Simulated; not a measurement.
# Te2Ho2, r2SCAN +U: a self-consistent calculation at fixed positions

Program: an electronic-structure code (development build), plane waves with its own PAW datasets. The cell matches entry 1539383 of the Crystallography Open Database, at 1.007 times its volume per atom.

## Input

Lengths are in Å, energies in eV and positions fractional. Keys for the starting density, mixing and convergence are left out.

```yaml
crystal:
  lattice:
    - [3.05206367, 3.05206367, 6.10412735]
    - [-3.05206367, 3.05206367, 0.0]
    - [3.05206367, 3.05206367, 0.0]
  atoms:
    - { symbol: Te, position: [0.0, 0.5, 0.5], spin: 0.0 }
    - { symbol: Te, position: [0.5, 0.0, 0.5], spin: 0.0 }
    - { symbol: Ho, position: [0.0, 0.0, 0.0], spin: 4.0 }
    - { symbol: Ho, position: [0.5, 0.5, 0.0], spin: -4.0 }
kpoints:
  mp_grid: { grid: [3, 4, 5], shift: [0.5, 0.5, 0.5] }
magnetization:
  spin_polarized: true
scf:
  occupations: { method: fermi_dirac }
hamiltonian:
  pseudopotentials: { kind: paw }
  xc: r2scan
  hubbard:
    projectors: all-electron-ortho-atomic
    sites: [{ species: Ho, l: f, u_eff: 4.79 }]
basis:
  ecutwfc: 500
```

## Result

- Free energy: -36659.6286 eV per cell, -9164.9071 eV per atom (its zero depends on the PAW datasets)
- Energy extrapolated to zero smearing: -36659.6135 eV per cell
- Valence electrons: 74
- k-points at the start of the run: 30 (the crystal's symmetry wasn't imposed)
- Spin: collinear
- Total spin moment of the cell: about 0.0 μB

Electrons near each atom are the smooth valence density's integral over a sphere (radii in Å: Te 1.40, Ho 1.40). The spheres may overlap, only waves up to 11 Å⁻¹ are summed, and the values aren't ionic charges. The spin moments are the program's own, from other spheres that don't overlap.

| Atom | Electrons | Spin moment, μB |
|---|---|---|
| Te 1 | 14.38 | -0.01 |
| Te 2 | 14.38 | 0.01 |
| Ho 3 | 19.04 | 3.05 |
| Ho 4 | 19.04 | -3.05 |

Long-wave Fourier components of the smooth valence density, as its integral over the cell times exp(-iG·r), in electrons:

| h k l | d, Å | Re | Im |
|---|---|---|---|
| 0 0 1 | 3.524 | 8.61 | 0.00 |
| 1 1 0 | 3.524 | 8.61 | 0.00 |
| 1 -1 0 | 3.524 | 8.61 | 0.00 |
| 2 0 1 | 3.524 | 8.61 | 0.00 |
| 2 0 0 | 3.052 | 46.9 | 0.00 |
| 1 1 1 | 3.052 | 46.9 | 0.00 |
| 1 -1 1 | 3.052 | 46.9 | 0.00 |
| 1 1 -1 | 2.158 | 33.9 | 0.00 |
| 1 -1 -1 | 2.158 | 33.9 | 0.00 |
| 3 1 1 | 2.158 | 33.9 | 0.00 |
| 3 -1 1 | 2.158 | 33.9 | 0.00 |
| 0 2 0 | 2.158 | 33.9 | 0.00 |
| 2 0 2 | 2.158 | 33.9 | 0.00 |
| 2 0 -1 | 1.841 | 6.67 | 0.00 |

This state isn't known to be the ground state. An open f shell has many self-consistent states, and a run often ends in a higher one.
